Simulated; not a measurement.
# PtSbMn, PBE: a self-consistent calculation at fixed positions

Program: an electronic-structure code (development build), plane waves with its own PAW datasets. The cell is strained, with displaced atoms. It was generated, and needn't be a real material.

## Input

Lengths are in Å, energies in eV and positions fractional. Keys for the starting density, mixing and convergence are left out.

```yaml
crystal:
  lattice:
    - [0.077535, 3.14299, 3.194214]
    - [3.133081, 0.07405, 3.197699]
    - [3.141602, 3.154997, 0.065529]
  atoms:
    - { symbol: Pt, position: [0.267107, 0.245696, 0.274667] }
    - { symbol: Sb, position: [0.015111, 0.996251, 0.02231] }
    - { symbol: Mn, position: [0.514169, 0.480026, 0.477505] }
kpoints:
  mp_grid: { grid: [5, 5, 5], shift: [0.5, 0.5, 0.5] }
magnetization:
  spin_polarized: false
scf:
  occupations: { method: fermi_dirac }
  lower_state_search: "off"
hamiltonian:
  pseudopotentials: { kind: paw }
  xc: pbe
basis:
  ecutwfc: 420
```

## Result

- Free energy: -22905.2808 eV per cell, -7635.0936 eV per atom (its zero depends on the PAW datasets)
- Energy extrapolated to zero smearing: -22905.1360 eV per cell
- Valence electrons: 48
- k-points at the start of the run: 63
- Spin: not polarised

Electrons near each atom are the smooth valence density's integral over a sphere (radii in Å: Pt 1.40, Sb 1.40, Mn 1.40). The spheres may overlap, only waves up to 11 Å⁻¹ are summed, and the values aren't ionic charges.

| Atom | Electrons |
|---|---|
| Pt 1 | 17.12 |
| Sb 2 | 13.16 |
| Mn 3 | 14.25 |

Long-wave Fourier components of the smooth valence density, as its integral over the cell times exp(-iG·r), in electrons:

| h k l | d, Å | Re | Im |
|---|---|---|---|
| 1 1 1 | 3.691 | 1.61 | 8.18 |
| 0 0 1 | 3.591 | -3.28 | -15.4 |
| 0 1 0 | 3.576 | -0.94 | -13.7 |
| 1 0 0 | 3.570 | -2.71 | -12.3 |
| 1 1 0 | 3.162 | 8.57 | 0.66 |
| 1 0 1 | 3.111 | 8.62 | 1.37 |
| 0 1 1 | 3.097 | 8.14 | 3.20 |
| 2 1 1 | 2.239 | 21.8 | -3.83 |
| 1 2 1 | 2.237 | 21.9 | -0.32 |
| 1 1 2 | 2.225 | 21.0 | -2.53 |
| 0 1 -1 | 2.196 | 21.9 | 2.27 |
| 1 0 -1 | 2.189 | 21.8 | -1.23 |
| 1 -1 0 | 2.165 | 21.4 | -3.45 |
| 2 2 1 | 1.927 | -3.56 | -8.69 |

This state isn't known to be the ground state.
